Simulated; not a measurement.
# YAu3, r2SCAN: a self-consistent calculation at fixed positions

Program: an electronic-structure code (development build), plane waves with its own PAW datasets. The cell is a known structure type with other elements put in, at an estimated volume. It was generated, and needn't be a real material.

## Input

Lengths are in Å, energies in eV and positions fractional. Keys for the starting density, mixing and convergence are left out.

```yaml
crystal:
  lattice:
    - [4.280559, 0.0, 0.0]
    - [0.0, 4.280559, 0.0]
    - [0.0, 0.0, 4.280559]
  atoms:
    - { symbol: "Y", position: [0.0, 0.0, 0.0] }
    - { symbol: Au, position: [0.0, 0.5, 0.5] }
    - { symbol: Au, position: [0.5, 0.0, 0.5] }
    - { symbol: Au, position: [0.5, 0.5, 0.0] }
kpoints:
  mp_grid: { grid: [4, 4, 4], shift: [0.0, 0.0, 0.0] }
magnetization:
  spin_polarized: false
scf:
  occupations: { method: fermi_dirac }
  lower_state_search: "off"
hamiltonian:
  pseudopotentials: { kind: paw }
  xc: r2scan
basis:
  ecutwfc: 500
```

## Result

- Free energy: -43352.7199 eV per cell, -10838.1800 eV per atom (its zero depends on the PAW datasets)
- Energy extrapolated to zero smearing: -43352.6959 eV per cell
- Valence electrons: 68
- k-points at the start of the run: 10
- Spin: not polarised

Electrons near each atom are the smooth valence density's integral over a sphere (radii in Å: Y 1.40, Au 1.40). The spheres may overlap, only waves up to 11 Å⁻¹ are summed, and the values aren't ionic charges.

| Atom | Electrons |
|---|---|
| Y 1 | 8.85 |
| Au 2 | 17.91 |
| Au 3 | 17.91 |
| Au 4 | 17.91 |

Long-wave Fourier components of the smooth valence density, as the integral over the cell of the density times exp(-iG·r), in electrons:

| h k l | d, Å | Re | Im |
|---|---|---|---|
| 0 0 1 | 4.281 | -7.68 | 0.00 |
| 0 1 0 | 4.281 | -7.68 | 0.00 |
| 1 0 0 | 4.281 | -7.68 | 0.00 |
| 0 1 1 | 3.027 | -6.58 | 0.00 |
| 0 1 -1 | 3.027 | -6.58 | 0.00 |
| 1 0 1 | 3.027 | -6.58 | 0.00 |
| 1 0 -1 | 3.027 | -6.58 | 0.00 |
| 1 1 0 | 3.027 | -6.58 | 0.00 |
| 1 -1 0 | 3.027 | -6.58 | 0.00 |
| 1 1 1 | 2.471 | 32.7 | 0.00 |
| 1 1 -1 | 2.471 | 32.7 | 0.00 |
| 1 -1 1 | 2.471 | 32.7 | 0.00 |
| 1 -1 -1 | 2.471 | 32.7 | 0.00 |
| 0 0 2 | 2.140 | 26.8 | 0.00 |

This state isn't known to be the ground state.
